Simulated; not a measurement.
# Ag4Cu2Rb2, PBE: a self-consistent calculation at fixed positions

Program: an electronic-structure code (development build), plane waves with its own PAW datasets. The cell is a known structure type with other elements put in, then strained and with its atoms displaced. It was generated, and needn't be a real material.

## Input

Lengths are in Å, energies in eV and positions fractional. Keys for the starting density, mixing and convergence are left out.

```yaml
crystal:
  lattice:
    - [3.894597, 5.648218, -0.065234]
    - [3.631954, -5.473344, -0.232652]
    - [0.187664, -0.070225, -4.580837]
  atoms:
    - { symbol: Ag, position: [0.624521, 0.819794, 0.702808] }
    - { symbol: Ag, position: [0.384745, 0.234015, 0.236714] }
    - { symbol: Ag, position: [0.806317, 0.597832, 0.247798] }
    - { symbol: Ag, position: [0.187319, 0.394763, 0.75426] }
    - { symbol: Cu, position: [0.656741, 0.355069, 0.750866] }
    - { symbol: Cu, position: [0.346037, 0.687975, 0.233766] }
    - { symbol: Rb, position: [0.131671, 0.857222, 0.73975] }
    - { symbol: Rb, position: [0.89085, 0.144685, 0.255196] }
kpoints:
  mp_grid: { grid: [3, 3, 4], shift: [0.0, 0.0, 0.0] }
magnetization:
  spin_polarized: false
scf:
  occupations: { method: gaussian, width: 0.0347 }
  lower_state_search: "off"
hamiltonian:
  pseudopotentials: { kind: paw }
  xc: pbe
basis:
  ecutwfc: 420
```

## Result

- Free energy: -50142.8833 eV per cell, -6267.8604 eV per atom (its zero depends on the PAW datasets)
- Energy extrapolated to zero smearing: -50142.8817 eV per cell
- Valence electrons: 132
- k-points at the start of the run: 19
- Spin: not polarised

Electrons near each atom are the smooth valence density's integral over a sphere (radii in Å: Ag 1.40, Cu 1.40, Rb 1.40). The spheres may overlap, only waves up to 11 Å⁻¹ are summed, and the values aren't ionic charges.

| Atom | Electrons |
|---|---|
| Ag 1 | 17.94 |
| Ag 2 | 17.96 |
| Ag 3 | 17.96 |
| Ag 4 | 17.95 |
| Cu 5 | 18.17 |
| Cu 6 | 18.13 |
| Rb 7 | 7.55 |
| Rb 8 | 7.55 |

Long-wave Fourier components of the smooth valence density, as its integral over the cell times exp(-iG·r), in electrons:

| h k l | d, Å | Re | Im |
|---|---|---|---|
| 1 0 0 | 6.362 | -21.9 | 0.41 |
| 0 1 0 | 6.081 | -27.2 | 0.17 |
| 1 -1 0 | 5.554 | 7.73 | 0.31 |
| 0 0 1 | 4.568 | -1.45 | -0.55 |
| 0 1 1 | 3.810 | 6.04 | -2.74 |
| 1 0 1 | 3.802 | -10.4 | -3.92 |
| 1 1 0 | 3.751 | -7.16 | -1.55 |
| 1 0 -1 | 3.626 | 12.4 | -6.19 |
| 1 -1 -1 | 3.587 | 12.1 | -2.56 |
| 0 1 -1 | 3.513 | -12.4 | -4.81 |
| 1 -1 1 | 3.472 | -14.6 | -3.86 |
| 2 -1 0 | 3.386 | 24.5 | 2.10 |
| 1 -2 0 | 3.258 | 25.3 | 16.8 |
| 2 0 0 | 3.181 | -28.2 | -0.76 |

This state isn't known to be the ground state.
